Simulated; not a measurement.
# Li10Ru6, a composed functional: a self-consistent calculation at fixed positions

Program: an electronic-structure code (development build), plane waves with its own PAW datasets. The cell is a known structure type with other elements put in, then strained and with its atoms displaced. It was generated, and needn't be a real material.

## Input

Lengths are in Å, energies in eV and positions fractional. Keys for the starting density, mixing and convergence are left out.

```yaml
crystal:
  lattice:
    - [-0.042188, 0.112498, 4.69428]
    - [4.574948, -4.736462, 2.201826]
    - [4.4732, 4.592526, -2.281089]
  atoms:
    - { symbol: Li, position: [0.764178, 0.500915, 0.487377] }
    - { symbol: Li, position: [0.253589, 0.495134, 0.519003] }
    - { symbol: Ru, position: [0.681989, 0.482064, 0.84261] }
    - { symbol: Ru, position: [0.203606, 0.190481, 0.48377] }
    - { symbol: Ru, position: [0.372032, 0.512793, 0.216666] }
    - { symbol: Ru, position: [0.841676, 0.815281, 0.487233] }
    - { symbol: Ru, position: [0.271787, 0.022224, 0.987405] }
    - { symbol: Ru, position: [0.756827, 0.984593, 0.963951] }
    - { symbol: Li, position: [0.330247, 0.86481, 0.290863] }
    - { symbol: Li, position: [0.109478, 0.669633, 0.856348] }
    - { symbol: Li, position: [0.784965, 0.148926, 0.682862] }
    - { symbol: Li, position: [0.889035, 0.291832, 0.141112] }
    - { symbol: Li, position: [0.230934, 0.333136, 0.87521] }
    - { symbol: Li, position: [0.428281, 0.845625, 0.715268] }
    - { symbol: Li, position: [0.742091, 0.700809, 0.126334] }
    - { symbol: Li, position: [0.575744, 0.143767, 0.304409] }
kpoints:
  mp_grid: { grid: [4, 3, 3], shift: [0.5, 0.5, 0.0] }
magnetization:
  spin_polarized: false
scf:
  occupations: { method: fermi_dirac }
  lower_state_search: "off"
hamiltonian:
  pseudopotentials: { kind: paw }
  xc: { exchange: { pbe: 0.89, rpbe: 0.11 }, correlation: vwn5 }
basis:
  ecutwfc: 420
```

## Result

- Free energy: -37638.2583 eV per cell, -2352.3911 eV per atom (its zero depends on the PAW datasets)
- Energy extrapolated to zero smearing: -37637.9882 eV per cell
- Valence electrons: 126
- k-points at the start of the run: 18
- Spin: not polarised

Electrons near each atom are the smooth valence density's integral over a sphere (radii in Å: Li 1.40, Ru 1.40). The spheres may overlap, only waves up to 11 Å⁻¹ are summed, and the values aren't ionic charges.

| Atom | Electrons |
|---|---|
| Li 1 | 3.71 |
| Li 2 | 3.74 |
| Ru 3 | 15.07 |
| Ru 4 | 15.02 |
| Ru 5 | 15.04 |
| Ru 6 | 15.01 |
| Ru 7 | 15.44 |
| Ru 8 | 15.37 |
| Li 9 | 3.56 |
| Li 10 | 3.22 |
| Li 11 | 3.40 |
| Li 12 | 3.46 |
| Li 13 | 3.41 |
| Li 14 | 3.51 |
| Li 15 | 3.49 |
| Li 16 | 3.44 |

Long-wave Fourier components of the smooth valence density, as its integral over the cell times exp(-iG·r), in electrons:

| h k l | d, Å | Re | Im |
|---|---|---|---|
| 0 1 0 | 6.629 | 7.86 | -1.39 |
| 0 0 1 | 6.430 | 8.99 | -0.27 |
| 0 1 -1 | 4.715 | 4.86 | -4.17 |
| 0 1 1 | 4.522 | 7.31 | 3.23 |
| 1 0 0 | 4.279 | -5.52 | 1.31 |
| 1 0 -1 | 4.192 | 3.71 | 0.17 |
| 1 1 0 | 4.135 | -5.95 | -0.29 |
| 1 1 -1 | 4.125 | 3.71 | -4.81 |
| 0 2 0 | 3.315 | 22.7 | 0.34 |
| 1 -1 0 | 3.223 | 24.9 | -2.17 |
| 0 0 2 | 3.215 | 22.7 | 14.9 |
| 1 -1 -1 | 3.154 | -23.7 | 3.69 |
| 1 0 1 | 3.151 | -23.5 | 8.28 |
| 1 2 -1 | 3.069 | 17.2 | -4.11 |

This state isn't known to be the ground state.
